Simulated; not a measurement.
# Br4C4H2Li2, PBE: a self-consistent calculation at fixed positions

Program: an electronic-structure code (development build), plane waves with its own PAW datasets. The cell is disordered. It was generated, and needn't be a real material.

## Input

Lengths are in Å, energies in eV and positions fractional. Keys for the starting density, mixing and convergence are left out.

```yaml
crystal:
  lattice:
    - [6.012467, -0.808849, -0.809569]
    - [-1.259153, 5.805007, -0.67043]
    - [0.712853, -0.004581, 7.539575]
  atoms:
    - { symbol: Br, position: [0.50545, 0.810038, 0.400003] }
    - { symbol: Br, position: [0.405076, 0.415994, 0.635887] }
    - { symbol: Br, position: [0.124928, 0.70918, 0.833619] }
    - { symbol: Br, position: [0.970665, 0.753276, 0.469145] }
    - { symbol: C, position: [0.513342, 0.04785, 0.74074] }
    - { symbol: C, position: [0.707337, 0.811925, 0.86366] }
    - { symbol: C, position: [0.845801, 0.299675, 0.604211] }
    - { symbol: C, position: [0.134459, 0.64197, 0.167377] }
    - { symbol: H, position: [0.294786, 0.006198, 0.140527] }
    - { symbol: H, position: [0.586675, 0.143145, 0.252531] }
    - { symbol: Li, position: [0.098416, 0.217791, 0.953924] }
    - { symbol: Li, position: [0.65249, 0.448313, 0.064894] }
kpoints:
  mp_grid: { grid: [3, 3, 3], shift: [0.5, 0.5, 0.0] }
magnetization:
  spin_polarized: false
scf:
  occupations: { method: fermi_dirac }
  lower_state_search: "off"
hamiltonian:
  pseudopotentials: { kind: paw }
  xc: pbe
basis:
  ecutwfc: 420
```

## Result

- Free energy: -12552.2823 eV per cell, -1046.0235 eV per atom (its zero depends on the PAW datasets)
- Energy extrapolated to zero smearing: -12552.1332 eV per cell
- Valence electrons: 52
- k-points at the start of the run: 14
- Spin: not polarised

Electrons near each atom are the smooth valence density's integral over a sphere (radii in Å: Br 1.40, C 1.06, H 0.66, Li 1.40). The spheres may overlap, only waves up to 11 Å⁻¹ are summed, and the values aren't ionic charges.

| Atom | Electrons |
|---|---|
| Br 1 | 5.82 |
| Br 2 | 5.85 |
| Br 3 | 5.87 |
| Br 4 | 5.87 |
| C 5 | 2.95 |
| C 6 | 2.95 |
| C 7 | 2.87 |
| C 8 | 2.99 |
| H 9 | 0.46 |
| H 10 | 0.46 |
| Li 11 | 2.23 |
| Li 12 | 2.22 |

Long-wave Fourier components of the smooth valence density, as its integral over the cell times exp(-iG·r), in electrons:

| h k l | d, Å | Re | Im |
|---|---|---|---|
| 0 0 1 | 7.479 | -5.40 | 8.48 |
| 1 0 0 | 5.776 | -1.31 | -1.77 |
| 0 1 0 | 5.596 | -2.85 | 10.7 |
| 1 -1 0 | 4.905 | -5.50 | -2.14 |
| 0 1 -1 | 4.850 | -3.66 | -1.04 |
| 1 0 -1 | 4.776 | 3.19 | -1.45 |
| 1 0 1 | 4.391 | 2.99 | -2.79 |
| 1 -1 1 | 4.220 | -0.42 | 0.74 |
| 0 1 1 | 4.184 | 3.42 | -1.75 |
| 1 -1 -1 | 3.993 | 0.01 | -2.39 |
| 0 0 2 | 3.739 | 0.69 | 1.19 |
| 1 1 0 | 3.487 | -1.23 | 5.51 |
| 1 1 -1 | 3.356 | 3.26 | -0.95 |
| 0 1 -2 | 3.355 | 8.97 | -6.43 |

This state isn't known to be the ground state.
